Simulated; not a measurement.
# Dy2As2, PBE: a self-consistent calculation at fixed positions

Program: an electronic-structure code (development build), plane waves with its own PAW datasets. The cell is a known structure type with other elements put in, at an estimated volume. It was generated, and needn't be a real material.

## Input

Lengths are in Å, energies in eV and positions fractional. Keys for the starting density, mixing and convergence are left out.

```yaml
crystal:
  lattice:
    - [5.87649043, 2.93824522, 2.93824522]
    - [2.93824522, 5.87649043, 2.93824522]
    - [2.93824522, 2.93824522, 5.87649043]
  atoms:
    - { symbol: Dy, position: [0.0, 0.0, 0.0], spin: 5.0 }
    - { symbol: Dy, position: [0.5, 0.5, 0.5], spin: -5.0 }
    - { symbol: As, position: [0.25, 0.25, 0.25] }
    - { symbol: As, position: [0.75, 0.75, 0.75] }
kpoints:
  mp_grid: { grid: [5, 5, 5], shift: [0.5, 0.5, 0.5] }
magnetization:
  spin_polarized: true
scf:
  occupations: { method: fermi_dirac }
hamiltonian:
  pseudopotentials: { kind: paw }
  xc: pbe
basis:
  ecutwfc: 420
```

## Result

- Free energy: -30928.7742 eV per cell, -7732.1935 eV per atom (its zero depends on the PAW datasets)
- Energy extrapolated to zero smearing: -30928.6176 eV per cell
- Valence electrons: 70
- k-points at the start of the run: 19
- Spin: collinear
- Total spin moment of the cell: about 0.0 μB

Electrons near each atom are the smooth valence density's integral over a sphere (radii in Å: Dy 1.40, As 1.40). The spheres may overlap, only waves up to 11 Å⁻¹ are summed, and the values aren't ionic charges. The spin moments are the program's own, from other spheres that don't overlap.

| Atom | Electrons | Spin moment, μB |
|---|---|---|
| Dy 1 | 17.76 | 4.75 |
| Dy 2 | 17.76 | -4.75 |
| As 3 | 14.21 | 0.00 |
| As 4 | 14.21 | 0.00 |

Long-wave Fourier components of the smooth valence density, as its integral over the cell times exp(-iG·r), in electrons:

| h k l | d, Å | Re | Im |
|---|---|---|---|
| 2 2 2 | 3.393 | 5.36 | 0.00 |
| 0 1 1 | 3.393 | 5.33 | 0.00 |
| 1 0 1 | 3.393 | 5.33 | 0.00 |
| 1 1 0 | 3.393 | 5.33 | 0.00 |
| 1 1 2 | 2.938 | 44.6 | 0.00 |
| 1 2 1 | 2.938 | 44.6 | 0.00 |
| 2 1 1 | 2.938 | 44.6 | 0.00 |
| 2 3 3 | 2.078 | 32.8 | 0.00 |
| 3 2 3 | 2.078 | 32.8 | 0.00 |
| 3 3 2 | 2.078 | 32.8 | 0.00 |
| 0 1 -1 | 2.078 | 32.8 | 0.00 |
| 1 0 -1 | 2.078 | 32.8 | 0.00 |
| 1 -1 0 | 2.078 | 32.8 | 0.00 |
| 3 3 4 | 1.772 | 2.22 | 0.00 |

This state isn't known to be the ground state. An open f shell has many self-consistent states, and a run often ends in a higher one.
